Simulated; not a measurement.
# Cr2Pb4O10, a composed functional: a self-consistent calculation at fixed positions

Program: an electronic-structure code (development build), plane waves with its own PAW datasets. The cell matches entry 1530438 of the Crystallography Open Database, at 0.989 times its volume per atom.

## Input

Lengths are in Å, energies in eV and positions fractional. Keys for the starting density, mixing and convergence are left out.

```yaml
crystal:
  lattice:
    - [6.98210159, 2.83059519, 0.0]
    - [6.98210159, -2.83059519, 0.0]
    - [3.03304525, 0.0, -6.43679238]
  atoms:
    - { symbol: Cr, position: [0.1715, 0.1715, 0.347] }
    - { symbol: Cr, position: [0.8285, 0.8285, 0.653] }
    - { symbol: Pb, position: [0.5235, 0.5235, 0.734] }
    - { symbol: Pb, position: [0.4765, 0.4765, 0.266] }
    - { symbol: O, position: [0.4026, 0.9278, 0.2191] }
    - { symbol: O, position: [0.0722, 0.5974, 0.7809] }
    - { symbol: O, position: [0.5974, 0.0722, 0.7809] }
    - { symbol: O, position: [0.9278, 0.4026, 0.2191] }
    - { symbol: O, position: [0.2838, 0.2838, 0.3703] }
    - { symbol: O, position: [0.7162, 0.7162, 0.6297] }
    - { symbol: O, position: [0.25, 0.75, 0.0] }
    - { symbol: O, position: [0.75, 0.25, 0.0] }
    - { symbol: Pb, position: [0.1435, 0.1435, 0.8925] }
    - { symbol: Pb, position: [0.8565, 0.8565, 0.1075] }
    - { symbol: O, position: [0.0718, 0.0718, 0.5793] }
    - { symbol: O, position: [0.9282, 0.9282, 0.4207] }
kpoints:
  mp_grid: { grid: [4, 4, 3], shift: [0.0, 0.0, 0.5] }
magnetization:
  spin_polarized: false
scf:
  occupations: { method: cold, width: 0.0502 }
  lower_state_search: "off"
hamiltonian:
  pseudopotentials: { kind: paw }
  xc: { exchange: { rpw86: 0.54, pbe: 0.46 }, correlation: lda }
basis:
  ecutwfc: 420
```

## Result

- Free energy: -60812.6761 eV per cell, -3800.7923 eV per atom (its zero depends on the PAW datasets)
- Energy extrapolated to zero smearing: -60812.6761 eV per cell
- Valence electrons: 144
- k-points at the start of the run: 17
- Spin: not polarised

Electrons near each atom are the smooth valence density's integral over a sphere (radii in Å: Cr 1.40, Pb 1.40, O 0.95). The spheres may overlap, only waves up to 11 Å⁻¹ are summed, and the values aren't ionic charges.

| Atom | Electrons |
|---|---|
| Cr 1 | 16.85 |
| Cr 2 | 16.85 |
| Pb 3 | 11.89 |
| Pb 4 | 11.89 |
| O 5 | 5.70 |
| O 6 | 5.70 |
| O 7 | 5.70 |
| O 8 | 5.70 |
| O 9 | 5.73 |
| O 10 | 5.73 |
| O 11 | 5.72 |
| O 12 | 5.72 |
| Pb 13 | 11.84 |
| Pb 14 | 11.84 |
| O 15 | 5.70 |
| O 16 | 5.70 |

Long-wave Fourier components of the smooth valence density, as its integral over the cell times exp(-iG·r), in electrons:

| h k l | d, Å | Re | Im |
|---|---|---|---|
| 0 0 1 | 6.437 | -0.31 | 0.00 |
| 1 1 0 | 6.316 | 0.44 | 0.00 |
| 1 1 1 | 5.951 | 3.54 | 0.00 |
| 0 1 0 | 5.166 | 11.6 | 0.00 |
| 1 0 0 | 5.166 | 11.6 | 0.00 |
| 0 1 1 | 4.423 | -16.9 | 0.00 |
| 1 0 1 | 4.423 | -16.9 | 0.00 |
| 1 1 -1 | 3.775 | 19.1 | 0.00 |
| 0 1 -1 | 3.724 | 13.7 | 0.00 |
| 1 0 -1 | 3.724 | 13.7 | 0.00 |
| 1 1 2 | 3.543 | 23.7 | 0.00 |
| 1 2 1 | 3.529 | 3.68 | 0.00 |
| 2 1 1 | 3.529 | 3.68 | 0.00 |
| 2 2 1 | 3.482 | 31.8 | 0.00 |

This state isn't known to be the ground state.
